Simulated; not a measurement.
# Zn4Pd2O7F, r2SCAN: a self-consistent calculation at fixed positions

Program: an electronic-structure code (development build), plane waves with its own PAW datasets. The cell is a crystal's, with a point defect. It was generated, and needn't be a real material.

## Input

Lengths are in Å, energies in eV and positions fractional. Keys for the starting density, mixing and convergence are left out.

```yaml
crystal:
  lattice:
    - [0.068534, 4.017538, 4.044412]
    - [4.293309, -0.078309, 4.191255]
    - [4.348425, 4.219496, -0.133425]
  atoms:
    - { symbol: Zn, position: [0.537387, 0.479219, 0.485894] }
    - { symbol: Zn, position: [0.01677, 0.446847, 0.492951] }
    - { symbol: Zn, position: [0.529062, 0.433972, 0.998026] }
    - { symbol: Zn, position: [0.49438, 0.957932, 0.485004] }
    - { symbol: Pd, position: [0.812953, 0.880334, 0.894735] }
    - { symbol: Pd, position: [0.106001, 0.102414, 0.116506] }
    - { symbol: O, position: [0.263249, 0.246956, 0.224848] }
    - { symbol: F, position: [0.229876, 0.807133, 0.721705] }
    - { symbol: O, position: [0.221416, 0.267845, 0.7699] }
    - { symbol: O, position: [0.731263, 0.260628, 0.750899] }
    - { symbol: O, position: [0.767853, 0.274263, 0.217932] }
    - { symbol: O, position: [0.743227, 0.753107, 0.730338] }
    - { symbol: O, position: [0.257526, 0.750333, 0.242323] }
    - { symbol: O, position: [0.77116, 0.755098, 0.228299] }
kpoints:
  mp_grid: { grid: [4, 4, 4], shift: [0.0, 0.0, 0.0] }
magnetization:
  spin_polarized: false
scf:
  occupations: { method: tetrahedron }
  lower_state_search: "off"
hamiltonian:
  pseudopotentials: { kind: paw }
  xc: r2scan
basis:
  ecutwfc: 500
```

## Result

- Free energy: -32049.7616 eV per cell, -2289.2687 eV per atom (its zero depends on the PAW datasets)
- Valence electrons: 133
- k-points at the start of the run: 36
- Spin: not polarised

Electrons near each atom are the smooth valence density's integral over a sphere (radii in Å: Zn 1.40, Pd 1.40, O 0.95, F 0.96). The spheres may overlap, only waves up to 11 Å⁻¹ are summed, and the values aren't ionic charges.

| Atom | Electrons |
|---|---|
| Zn 1 | 11.60 |
| Zn 2 | 11.63 |
| Zn 3 | 12.09 |
| Zn 4 | 12.00 |
| Pd 5 | 18.59 |
| Pd 6 | 19.22 |
| O 7 | 5.77 |
| F 8 | 6.85 |
| O 9 | 5.76 |
| O 10 | 5.86 |
| O 11 | 5.99 |
| O 12 | 5.74 |
| O 13 | 5.75 |
| O 14 | 5.87 |

Long-wave Fourier components of the smooth valence density, as its integral over the cell times exp(-iG·r), in electrons:

| h k l | d, Å | Re | Im |
|---|---|---|---|
| 0 0 1 | 5.011 | 4.47 | -1.88 |
| 0 1 0 | 4.925 | 4.41 | -4.16 |
| 1 1 1 | 4.798 | -0.56 | 4.95 |
| 1 0 0 | 4.695 | -1.09 | 6.21 |
| 0 1 1 | 4.285 | 4.63 | -3.01 |
| 1 1 0 | 4.177 | -0.34 | -6.20 |
| 1 0 1 | 4.149 | -0.64 | 2.63 |
| 0 1 -1 | 3.048 | 23.5 | -4.36 |
| 1 1 2 | 3.026 | -22.3 | -8.93 |
| 1 2 1 | 2.998 | -20.3 | -6.02 |
| 1 0 -1 | 2.984 | 20.4 | 6.28 |
| 1 -1 0 | 2.938 | 19.8 | -0.54 |
| 2 1 1 | 2.850 | -17.3 | -15.5 |
| 0 1 2 | 2.605 | -22.9 | -6.44 |

This state isn't known to be the ground state.
